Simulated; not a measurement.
# S4Cr3, r2SCAN: a self-consistent calculation at fixed positions

Program: an electronic-structure code (development build), plane waves with its own PAW datasets. The cell is a known structure type with other elements put in, then strained and with its atoms displaced. It was generated, and needn't be a real material. It carries a charge of -1 e.

## Input

Lengths are in Å, energies in eV and positions fractional. Keys for the starting density, mixing and convergence are left out.

```yaml
crystal:
  lattice:
    - [-0.048405, 3.417321, 0.013545]
    - [2.957835, -1.72661, 5.665766]
    - [6.100322, -0.084509, 0.052665]
  atoms:
    - { symbol: S, position: [0.857979, 0.729834, 0.481619] }
    - { symbol: S, position: [0.152076, 0.262984, 0.539586] }
    - { symbol: Cr, position: [0.237918, 0.492856, 0.785462] }
    - { symbol: Cr, position: [0.696009, 0.503855, 0.228553] }
    - { symbol: S, position: [0.381621, 0.752518, 0.926346] }
    - { symbol: S, position: [0.634245, 0.245253, 0.061886] }
    - { symbol: Cr, position: [0.541486, 0.03762, 0.516681] }
kpoints:
  mp_grid: { grid: [6, 3, 4], shift: [0.5, 0.5, 0.0] }
magnetization:
  spin_polarized: false
scf:
  occupations: { method: fermi_dirac }
  lower_state_search: "off"
hamiltonian:
  pseudopotentials: { kind: paw }
  xc: r2scan
total_charge: -1
basis:
  ecutwfc: 500
```

## Result

- Free energy: -13763.3570 eV per cell, -1966.1939 eV per atom (its zero depends on the PAW datasets)
- Energy extrapolated to zero smearing: -13763.1757 eV per cell
- Valence electrons: 67
- k-points at the start of the run: 36
- Spin: not polarised

Electrons near each atom are the smooth valence density's integral over a sphere (radii in Å: S 1.32, Cr 1.40). The spheres may overlap, only waves up to 11 Å⁻¹ are summed, and the values aren't ionic charges.

| Atom | Electrons |
|---|---|
| S 1 | 5.46 |
| S 2 | 5.67 |
| Cr 3 | 13.67 |
| Cr 4 | 13.57 |
| S 5 | 5.65 |
| S 6 | 5.55 |
| Cr 7 | 13.69 |

Long-wave Fourier components of the smooth valence density, as the integral over the cell of the density times exp(-iG·r), in electrons:

| h k l | d, Å | Re | Im |
|---|---|---|---|
| 0 1 0 | 5.647 | -13.3 | -3.16 |
| 0 0 1 | 5.393 | -8.37 | 2.00 |
| 0 1 1 | 5.340 | -15.9 | 3.89 |
| 1 0 0 | 3.277 | -12.8 | 2.12 |
| 1 -1 0 | 3.263 | -6.62 | 0.88 |
| 0 1 -1 | 3.220 | -11.7 | 0.97 |
| 0 2 1 | 3.187 | -5.90 | 5.00 |
| 0 1 2 | 3.049 | 20.0 | -5.60 |
| 1 -1 -1 | 3.017 | 22.5 | 5.47 |
| 1 0 1 | 2.946 | 22.1 | -0.18 |
| 0 2 0 | 2.823 | 16.6 | -4.07 |
| 0 0 2 | 2.696 | -0.97 | -0.69 |
| 1 0 -1 | 2.675 | -15.1 | -5.49 |
| 0 2 2 | 2.670 | -16.2 | -4.42 |

This state isn't known to be the ground state. Spin polarisation was switched off, and a magnetic state may lie much lower.
